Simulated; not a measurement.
# Ag4As4Se8, PBE: a self-consistent calculation at fixed positions

Program: an electronic-structure code (development build), plane waves with its own PAW datasets. The cell is strained, with displaced atoms. It was generated, and needn't be a real material.

## Input

Lengths are in Å, energies in eV and positions fractional. Keys for the starting density, mixing and convergence are left out.

```yaml
crystal:
  lattice:
    - [5.697116, 3.39062, -0.056033]
    - [-3.815925, 6.812152, -0.042743]
    - [-1.933568, 1.07776, 6.580451]
  atoms:
    - { symbol: Ag, position: [0.235253, 0.106587, 0.520679] }
    - { symbol: Ag, position: [0.262356, 0.625656, 0.478238] }
    - { symbol: Ag, position: [0.76021, 0.410249, 0.42858] }
    - { symbol: Ag, position: [0.796011, 0.880518, 0.539618] }
    - { symbol: As, position: [0.023432, 0.007508, 0.980736] }
    - { symbol: As, position: [0.990356, 0.517176, 0.001839] }
    - { symbol: As, position: [0.508136, 0.218931, 0.063227] }
    - { symbol: As, position: [0.51817, 0.76246, 0.979349] }
    - { symbol: Se, position: [0.129053, 0.303777, 0.755267] }
    - { symbol: Se, position: [0.126757, 0.831177, 0.817227] }
    - { symbol: Se, position: [0.664142, 0.037058, 0.783758] }
    - { symbol: Se, position: [0.664989, 0.566195, 0.764683] }
    - { symbol: Se, position: [0.372265, 0.430274, 0.227452] }
    - { symbol: Se, position: [0.371699, 0.935494, 0.207086] }
    - { symbol: Se, position: [0.862898, 0.148841, 0.232886] }
    - { symbol: Se, position: [0.868298, 0.716559, 0.203191] }
kpoints:
  mp_grid: { grid: [3, 3, 3], shift: [0.5, 0.5, 0.5] }
magnetization:
  spin_polarized: false
scf:
  occupations: { method: fermi_dirac }
  lower_state_search: "off"
hamiltonian:
  pseudopotentials: { kind: paw }
  xc: pbe
basis:
  ecutwfc: 420
```

## Result

- Free energy: -93537.4346 eV per cell, -5846.0897 eV per atom (its zero depends on the PAW datasets)
- Energy extrapolated to zero smearing: -93537.3938 eV per cell
- Valence electrons: 264
- k-points at the start of the run: 14
- Spin: not polarised

Electrons near each atom are the smooth valence density's integral over a sphere (radii in Å: Ag 1.40, As 1.40, Se 1.40). The spheres may overlap, only waves up to 11 Å⁻¹ are summed, and the values aren't ionic charges.

| Atom | Electrons |
|---|---|
| Ag 1 | 17.93 |
| Ag 2 | 17.87 |
| Ag 3 | 17.94 |
| Ag 4 | 18.07 |
| As 5 | 14.35 |
| As 6 | 13.86 |
| As 7 | 13.95 |
| As 8 | 13.95 |
| Se 9 | 14.94 |
| Se 10 | 15.35 |
| Se 11 | 15.07 |
| Se 12 | 15.01 |
| Se 13 | 15.04 |
| Se 14 | 15.12 |
| Se 15 | 15.07 |
| Se 16 | 15.08 |

Long-wave Fourier components of the smooth valence density, as the integral over the cell of the density times exp(-iG·r), in electrons:

| h k l | d, Å | Re | Im |
|---|---|---|---|
| 0 1 0 | 7.505 | 12.3 | 8.79 |
| 0 0 1 | 6.581 | 8.83 | -5.59 |
| 1 0 0 | 6.518 | 10.6 | 5.35 |
| 0 1 1 | 5.801 | -0.38 | 15.5 |
| 1 0 -1 | 5.119 | -2.54 | -8.29 |
| 1 1 0 | 5.114 | -0.72 | -1.04 |
| 1 -1 0 | 4.748 | 11.5 | -4.59 |
| 1 -1 -1 | 4.572 | 0.42 | -17.2 |
| 0 1 -1 | 4.386 | 16.8 | -4.46 |
| 1 0 1 | 4.260 | -2.96 | 12.6 |
| 1 1 1 | 4.128 | 3.12 | -8.01 |
| 1 1 -1 | 3.953 | -14.2 | 12.2 |
| 0 2 0 | 3.753 | 15.8 | -1.83 |
| 0 2 1 | 3.731 | -9.50 | 4.04 |

This state isn't known to be the ground state.
